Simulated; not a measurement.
# Rb2Te2OsAu, r2SCAN: a self-consistent calculation at fixed positions

Program: an electronic-structure code (development build), plane waves with its own PAW datasets. The cell is a crystal's, with a point defect. It was generated, and needn't be a real material.

## Input

Lengths are in Å, energies in eV and positions fractional. Keys for the starting density, mixing and convergence are left out.

```yaml
crystal:
  lattice:
    - [4.564108, 0.037252, 0.001137]
    - [-2.249793, 3.99925, -0.083156]
    - [0.00252, -0.211383, 10.176022]
  atoms:
    - { symbol: Rb, position: [0.921398, 0.937812, 0.00892] }
    - { symbol: Rb, position: [0.024034, 0.995304, 0.505223] }
    - { symbol: Te, position: [0.271664, 0.619486, 0.724696] }
    - { symbol: Te, position: [0.714105, 0.32596, 0.256859] }
    - { symbol: Os, position: [0.405185, 0.741265, 0.237785] }
    - { symbol: Au, position: [0.627177, 0.365363, 0.743934] }
kpoints:
  mp_grid: { grid: [5, 5, 2], shift: [0.5, 0.0, 0.5] }
magnetization:
  spin_polarized: false
scf:
  occupations: { method: fermi_dirac, width: 0.084 }
  lower_state_search: "off"
hamiltonian:
  pseudopotentials: { kind: paw }
  xc: r2scan
basis:
  ecutwfc: 500
```

## Result

- Free energy: -45106.1625 eV per cell, -7517.6938 eV per atom (its zero depends on the PAW datasets)
- Energy extrapolated to zero smearing: -45106.1205 eV per cell
- Valence electrons: 85
- k-points at the start of the run: 25
- Spin: not polarised

Electrons near each atom are the smooth valence density's integral over a sphere (radii in Å: Rb 1.40, Te 1.40, Os 1.40, Au 1.40). The spheres may overlap, only waves up to 11 Å⁻¹ are summed, and the values aren't ionic charges.

| Atom | Electrons |
|---|---|
| Rb 1 | 7.50 |
| Rb 2 | 7.51 |
| Te 3 | 14.34 |
| Te 4 | 14.32 |
| Os 5 | 14.82 |
| Au 6 | 18.03 |

Long-wave Fourier components of the smooth valence density, as its integral over the cell times exp(-iG·r), in electrons:

| h k l | d, Å | Re | Im |
|---|---|---|---|
| 0 0 1 | 10.169 | -2.60 | 2.65 |
| 0 0 2 | 5.085 | -40.9 | -7.31 |
| 0 1 0 | 4.015 | -13.1 | 0.97 |
| 1 0 0 | 3.996 | -13.3 | 5.27 |
| 1 -1 0 | 3.940 | -11.4 | -2.72 |
| 0 1 -1 | 3.788 | -2.78 | 14.1 |
| 1 0 -1 | 3.744 | -6.36 | 3.31 |
| 1 -1 1 | 3.701 | 8.12 | 8.20 |
| 1 0 1 | 3.694 | 5.18 | 4.11 |
| 0 1 1 | 3.683 | 5.57 | -9.29 |
| 1 -1 -1 | 3.648 | -6.03 | -5.01 |
| 0 0 3 | 3.390 | 5.17 | -2.28 |
| 0 1 -2 | 3.216 | 25.0 | 2.01 |
| 1 0 -2 | 3.172 | 32.0 | -3.77 |

This state isn't known to be the ground state.
